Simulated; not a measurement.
# Cs2Er2K2S6, a composed functional: a self-consistent calculation at fixed positions

Program: an electronic-structure code (development build), plane waves with its own PAW datasets. The cell is a known structure type with other elements put in, at an estimated volume. It was generated, and needn't be a real material.

## Input

Lengths are in Å, energies in eV and positions fractional. Keys for the starting density, mixing and convergence are left out.

```yaml
crystal:
  lattice:
    - [4.275487, 0.0, 0.0]
    - [2.137743, -8.109068, 0.0]
    - [0.0, 0.0, -11.037676]
  atoms:
    - { symbol: Cs, position: [0.74058, 0.51884, 0.75] }
    - { symbol: Cs, position: [0.25942, 0.48116, 0.25] }
    - { symbol: Er, position: [0.0, 0.0, 0.0] }
    - { symbol: Er, position: [0.0, 0.0, 0.5] }
    - { symbol: K, position: [0.46459, 0.07082, 0.75] }
    - { symbol: K, position: [0.53541, 0.92918, 0.25] }
    - { symbol: S, position: [0.05358, 0.89284, 0.75] }
    - { symbol: S, position: [0.94642, 0.10716, 0.25] }
    - { symbol: S, position: [0.38467, 0.23066, 0.94237] }
    - { symbol: S, position: [0.61533, 0.76934, 0.44237] }
    - { symbol: S, position: [0.61533, 0.76934, 0.05763] }
    - { symbol: S, position: [0.38467, 0.23066, 0.55763] }
kpoints:
  mp_grid: { grid: [4, 3, 2], shift: [0.0, 0.5, 0.5] }
magnetization:
  spin_polarized: false
scf:
  occupations: { method: fermi_dirac }
  lower_state_search: "off"
hamiltonian:
  pseudopotentials: { kind: paw }
  xc:
    exchange: { pbe: { weight: 1.0, kappa: 1.193, mu: 0.238 } }
    correlation: pbesol
total_charge: 1
basis:
  ecutwfc: 420
```

## Result

- Free energy: -44252.7531 eV per cell, -3687.7294 eV per atom (its zero depends on the PAW datasets)
- Energy extrapolated to zero smearing: -44251.9993 eV per cell
- Valence electrons: 115
- k-points at the start of the run: 7
- Spin: not polarised

Electrons near each atom are the smooth valence density's integral over a sphere (radii in Å: Cs 1.40, Er 1.40, K 1.40, S 1.32). The spheres may overlap, only waves up to 11 Å⁻¹ are summed, and the values aren't ionic charges.

| Atom | Electrons |
|---|---|
| Cs 1 | 6.67 |
| Cs 2 | 6.67 |
| Er 3 | 19.79 |
| Er 4 | 19.79 |
| K 5 | 8.24 |
| K 6 | 8.24 |
| S 7 | 5.27 |
| S 8 | 5.27 |
| S 9 | 5.18 |
| S 10 | 5.18 |
| S 11 | 5.18 |
| S 12 | 5.18 |

Long-wave Fourier components of the smooth valence density, as its integral over the cell times exp(-iG·r), in electrons:

| h k l | d, Å | Re | Im |
|---|---|---|---|
| 0 1 0 | 8.109 | 51.6 | 0.00 |
| 0 1 1 | 6.535 | 5.78 | 0.00 |
| 0 1 -1 | 6.535 | -5.78 | 0.00 |
| 0 0 2 | 5.519 | 15.4 | 0.00 |
| 0 1 2 | 4.562 | 28.7 | 0.00 |
| 0 1 -2 | 4.562 | 28.7 | 0.00 |
| 1 1 0 | 4.134 | 16.7 | 0.00 |
| 1 0 0 | 4.134 | 16.7 | 0.00 |
| 0 2 0 | 4.054 | 37.6 | 0.00 |
| 1 1 1 | 3.872 | 0.29 | 0.00 |
| 1 1 -1 | 3.872 | -0.29 | 0.00 |
| 1 0 1 | 3.872 | -0.29 | 0.00 |
| 1 0 -1 | 3.872 | 0.29 | 0.00 |
| 0 2 1 | 3.806 | 5.58 | 0.00 |

This state isn't known to be the ground state.
